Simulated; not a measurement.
# SrTeGa4Se4, r2SCAN: a self-consistent calculation at fixed positions

Program: an electronic-structure code (development build), plane waves with its own PAW datasets. The cell is a crystal's, with a point defect. It was generated, and needn't be a real material.

## Input

Lengths are in Å, energies in eV and positions fractional. Keys for the starting density, mixing and convergence are left out.

```yaml
crystal:
  lattice:
    - [-0.124007, 7.210583, -0.131692]
    - [7.014196, -0.124007, 0.009399]
    - [3.438156, 3.640502, -5.498516]
  atoms:
    - { symbol: Sr, position: [0.018862, 0.019277, 0.958121] }
    - { symbol: Te, position: [0.784133, 0.27847, 0.454264] }
    - { symbol: Ga, position: [0.597523, 0.405862, 0.187343] }
    - { symbol: Ga, position: [0.156382, 0.465159, 0.67643] }
    - { symbol: Ga, position: [0.220749, 0.406779, 0.179444] }
    - { symbol: Ga, position: [0.16363, 0.859969, 0.680655] }
    - { symbol: Se, position: [0.93891, 0.677835, 0.660697] }
    - { symbol: Se, position: [0.431178, 0.638509, 0.155147] }
    - { symbol: Se, position: [0.39117, 0.664482, 0.66493] }
    - { symbol: Se, position: [0.408544, 0.205953, 0.168105] }
kpoints:
  mp_grid: { grid: [3, 3, 4], shift: [0.5, 0.5, 0.0] }
magnetization:
  spin_polarized: false
scf:
  occupations: { method: fermi_dirac, width: 0.0119 }
  lower_state_search: "off"
hamiltonian:
  pseudopotentials: { kind: paw }
  xc: r2scan
basis:
  ecutwfc: 500
```

## Result

- Free energy: -47619.8385 eV per cell, -4761.9838 eV per atom (its zero depends on the PAW datasets)
- Energy extrapolated to zero smearing: -47619.8385 eV per cell
- Valence electrons: 142
- k-points at the start of the run: 19
- Spin: not polarised

Electrons near each atom are the smooth valence density's integral over a sphere (radii in Å: Sr 1.40, Te 1.40, Ga 1.40, Se 1.40). The spheres may overlap, only waves up to 11 Å⁻¹ are summed, and the values aren't ionic charges.

| Atom | Electrons |
|---|---|
| Sr 1 | 8.19 |
| Te 2 | 14.08 |
| Ga 3 | 12.85 |
| Ga 4 | 12.75 |
| Ga 5 | 13.00 |
| Ga 6 | 12.77 |
| Se 7 | 15.41 |
| Se 8 | 15.67 |
| Se 9 | 15.50 |
| Se 10 | 15.82 |

Long-wave Fourier components of the smooth valence density, as its integral over the cell times exp(-iG·r), in electrons:

| h k l | d, Å | Re | Im |
|---|---|---|---|
| 1 0 1 | 6.107 | -9.11 | 29.4 |
| 1 0 0 | 5.907 | -7.14 | -29.3 |
| 0 1 0 | 5.896 | -36.9 | 1.61 |
| 0 1 1 | 5.887 | -37.9 | -0.22 |
| 0 0 1 | 5.435 | -6.38 | -1.51 |
| 1 -1 0 | 5.114 | -0.46 | 0.23 |
| 1 1 1 | 4.939 | -4.08 | 1.47 |
| 1 -1 1 | 3.775 | 26.9 | -15.5 |
| 1 1 2 | 3.699 | 26.3 | -15.3 |
| 1 -1 -1 | 3.675 | 27.4 | 17.4 |
| 1 1 0 | 3.613 | 25.3 | 13.4 |
| 2 0 1 | 3.602 | 23.3 | -2.29 |
| 0 2 1 | 3.506 | 22.0 | 0.27 |
| 1 0 2 | 3.285 | -20.9 | 43.1 |

This state isn't known to be the ground state.
